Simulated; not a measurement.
# Al3Ta, r2SCAN: a self-consistent calculation at fixed positions

Program: an electronic-structure code (development build), plane waves with its own PAW datasets. The cell is a known structure type with other elements put in, then strained and with its atoms displaced. It was generated, and needn't be a real material.

## Input

Lengths are in Å, energies in eV and positions fractional. Keys for the starting density, mixing and convergence are left out.

```yaml
crystal:
  lattice:
    - [0.001287, 3.505829, -0.020974]
    - [3.556067, 0.001287, -0.016638]
    - [1.7983, 1.778295, -4.194459]
  atoms:
    - { symbol: Al, position: [0.490424, 0.519709, 0.991227] }
    - { symbol: Ta, position: [0.013611, 0.008941, 0.010837] }
    - { symbol: Al, position: [0.746423, 0.256578, 0.507994] }
    - { symbol: Al, position: [0.272907, 0.76752, 0.492432] }
kpoints:
  mp_grid: { grid: [6, 6, 4], shift: [0.5, 0.0, 0.5] }
magnetization:
  spin_polarized: false
scf:
  occupations: { method: methfessel_paxton, width: 0.1215 }
  lower_state_search: "off"
hamiltonian:
  pseudopotentials: { kind: paw }
  xc: r2scan
basis:
  ecutwfc: 500
```

## Result

- Free energy: -11565.5835 eV per cell, -2891.3959 eV per atom (its zero depends on the PAW datasets)
- Energy extrapolated to zero smearing: -11565.5838 eV per cell
- Valence electrons: 22
- k-points at the start of the run: 72
- Spin: not polarised

Electrons near each atom are the smooth valence density's integral over a sphere (radii in Å: Al 1.40, Ta 1.40). The spheres may overlap, only waves up to 11 Å⁻¹ are summed, and the values aren't ionic charges.

| Atom | Electrons |
|---|---|
| Al 1 | 2.99 |
| Ta 2 | 11.83 |
| Al 3 | 2.82 |
| Al 4 | 2.83 |

Long-wave Fourier components of the smooth valence density, as its integral over the cell times exp(-iG·r), in electrons:

| h k l | d, Å | Re | Im |
|---|---|---|---|
| 0 0 1 | 4.175 | 7.69 | -0.55 |
| 0 1 1 | 3.283 | 6.62 | -0.87 |
| 0 1 0 | 3.261 | 6.66 | -0.32 |
| 1 0 1 | 3.246 | 6.56 | -1.24 |
| 1 0 0 | 3.219 | 6.37 | -0.68 |
| 1 1 1 | 2.497 | 4.89 | -1.03 |
| 1 -1 0 | 2.496 | 4.97 | -0.12 |
| 0 1 2 | 2.202 | 4.02 | -0.78 |
| 1 0 2 | 2.193 | 3.97 | -0.88 |
| 0 1 -1 | 2.182 | 4.03 | 0.04 |
| 1 0 -1 | 2.167 | 3.98 | -0.07 |
| 1 1 2 | 2.158 | 3.64 | -1.07 |
| 1 -1 1 | 2.144 | 3.70 | -0.40 |
| 1 -1 -1 | 2.140 | 3.68 | 0.14 |

This state isn't known to be the ground state.
